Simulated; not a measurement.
# Sc2Ga5Pd, a composed functional: a self-consistent calculation at fixed positions

Program: an electronic-structure code (development build), plane waves with its own PAW datasets. The cell is a crystal's, with a point defect. It was generated, and needn't be a real material.

## Input

Lengths are in Å, energies in eV and positions fractional. Keys for the starting density, mixing and convergence are left out.

```yaml
crystal:
  lattice:
    - [8.249153, 0.024316, -0.107626]
    - [0.012158, 4.150174, 0.024487]
    - [-0.053813, 0.024487, 4.076569]
  atoms:
    - { symbol: Sc, position: [0.011387, 0.948851, 0.002974] }
    - { symbol: Sc, position: [0.48707, 0.995255, 0.95438] }
    - { symbol: Ga, position: [0.986748, 0.5565, 0.445114] }
    - { symbol: Ga, position: [0.484252, 0.460569, 0.436395] }
    - { symbol: Ga, position: [0.244554, 0.967847, 0.443607] }
    - { symbol: Ga, position: [0.725684, 0.031403, 0.430553] }
    - { symbol: Pd, position: [0.2925, 0.570236, 0.0131] }
    - { symbol: Ga, position: [0.794817, 0.45804, 0.985816] }
kpoints:
  mp_grid: { grid: [3, 4, 5], shift: [0.5, 0.0, 0.5] }
magnetization:
  spin_polarized: false
scf:
  occupations: { method: gaussian, width: 0.0802 }
  lower_state_search: "off"
hamiltonian:
  pseudopotentials: { kind: paw }
  xc: { exchange: r2scan, correlation: pbesol }
basis:
  ecutwfc: 500
```

## Result

- Free energy: -30261.2173 eV per cell, -3782.6522 eV per atom (its zero depends on the PAW datasets)
- Energy extrapolated to zero smearing: -30261.2108 eV per cell
- Valence electrons: 105
- k-points at the start of the run: 31
- Spin: not polarised

Electrons near each atom are the smooth valence density's integral over a sphere (radii in Å: Sc 1.40, Ga 1.40, Pd 1.40). The spheres may overlap, only waves up to 11 Å⁻¹ are summed, and the values aren't ionic charges.

| Atom | Electrons |
|---|---|
| Sc 1 | 9.73 |
| Sc 2 | 9.73 |
| Ga 3 | 12.20 |
| Ga 4 | 12.22 |
| Ga 5 | 12.22 |
| Ga 6 | 12.07 |
| Pd 7 | 17.58 |
| Ga 8 | 12.15 |

Long-wave Fourier components of the smooth valence density, as its integral over the cell times exp(-iG·r), in electrons:

| h k l | d, Å | Re | Im |
|---|---|---|---|
| 1 0 0 | 8.247 | -2.48 | -6.43 |
| 0 1 0 | 4.150 | -6.97 | 7.29 |
| 2 0 0 | 4.123 | -5.27 | 13.0 |
| 0 0 1 | 4.075 | 1.08 | -13.9 |
| 1 1 0 | 3.716 | 11.0 | 7.60 |
| 1 -1 0 | 3.698 | -12.4 | -4.95 |
| 1 0 -1 | 3.692 | 1.56 | -3.11 |
| 1 0 1 | 3.616 | -0.76 | -4.41 |
| 2 0 -1 | 2.937 | -5.34 | 8.79 |
| 2 1 0 | 2.934 | -7.47 | -15.5 |
| 0 1 1 | 2.925 | -6.84 | 4.89 |
| 2 -1 0 | 2.916 | -4.47 | -16.8 |
| 0 1 -1 | 2.890 | -8.25 | 2.57 |
| 2 0 1 | 2.861 | -6.18 | 12.6 |

This state isn't known to be the ground state.
